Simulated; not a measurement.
# ZrCs2Cl6, PBE: a self-consistent calculation at fixed positions

Program: an electronic-structure code (development build), plane waves with its own PAW datasets. The cell is strained, with displaced atoms. It was generated, and needn't be a real material.

## Input

Lengths are in Å, energies in eV and positions fractional. Keys for the starting density, mixing and convergence are left out.

```yaml
crystal:
  lattice:
    - [0.01326, 5.184322, 5.188603]
    - [5.119495, 0.028422, 5.17344]
    - [5.080333, 5.129998, 0.067584]
  atoms:
    - { symbol: Zr, position: [0.996999, 0.009995, 0.011324] }
    - { symbol: Cs, position: [0.249113, 0.241382, 0.251185] }
    - { symbol: Cs, position: [0.744747, 0.754357, 0.747474] }
    - { symbol: Cl, position: [0.762356, 0.244054, 0.225762] }
    - { symbol: Cl, position: [0.234338, 0.758874, 0.229088] }
    - { symbol: Cl, position: [0.216569, 0.777029, 0.782258] }
    - { symbol: Cl, position: [0.745139, 0.241306, 0.771273] }
    - { symbol: Cl, position: [0.230778, 0.240034, 0.761257] }
    - { symbol: Cl, position: [0.773625, 0.778022, 0.237274] }
kpoints:
  mp_grid: { grid: [3, 3, 3], shift: [0.0, 0.0, 0.0] }
magnetization:
  spin_polarized: false
scf:
  occupations: { method: fermi_dirac }
  lower_state_search: "off"
hamiltonian:
  pseudopotentials: { kind: paw }
  xc: pbe
basis:
  ecutwfc: 420
```

## Result

- Free energy: -22019.7011 eV per cell, -2446.6335 eV per atom (its zero depends on the PAW datasets)
- Energy extrapolated to zero smearing: -22019.7011 eV per cell
- Valence electrons: 72
- k-points at the start of the run: 14
- Spin: not polarised

Electrons near each atom are the smooth valence density's integral over a sphere (radii in Å: Zr 1.40, Cs 1.40, Cl 1.28). The spheres may overlap, only waves up to 11 Å⁻¹ are summed, and the values aren't ionic charges.

| Atom | Electrons |
|---|---|
| Zr 1 | 10.36 |
| Cs 2 | 6.69 |
| Cs 3 | 6.69 |
| Cl 4 | 6.33 |
| Cl 5 | 6.30 |
| Cl 6 | 6.31 |
| Cl 7 | 6.25 |
| Cl 8 | 6.29 |
| Cl 9 | 6.31 |

Long-wave Fourier components of the smooth valence density, as the integral over the cell of the density times exp(-iG·r), in electrons:

| h k l | d, Å | Re | Im |
|---|---|---|---|
| 1 1 1 | 5.963 | 14.3 | -1.10 |
| 1 0 0 | 5.942 | 13.0 | 0.31 |
| 0 1 0 | 5.919 | 13.3 | -0.76 |
| 0 0 1 | 5.859 | 13.8 | -0.63 |
| 1 1 0 | 5.146 | 8.70 | 0.71 |
| 1 0 1 | 5.142 | 8.43 | -1.10 |
| 0 1 1 | 5.093 | 8.72 | -1.03 |
| 2 1 1 | 3.667 | 7.13 | -0.30 |
| 1 2 1 | 3.639 | 7.10 | 1.54 |
| 1 -1 0 | 3.628 | 6.80 | -0.71 |
| 1 1 2 | 3.609 | 6.97 | -1.62 |
| 0 1 -1 | 3.609 | 6.70 | 0.32 |
| 1 0 -1 | 3.602 | 7.00 | 0.73 |
| 2 2 1 | 3.121 | 4.53 | -0.42 |

This state isn't known to be the ground state.
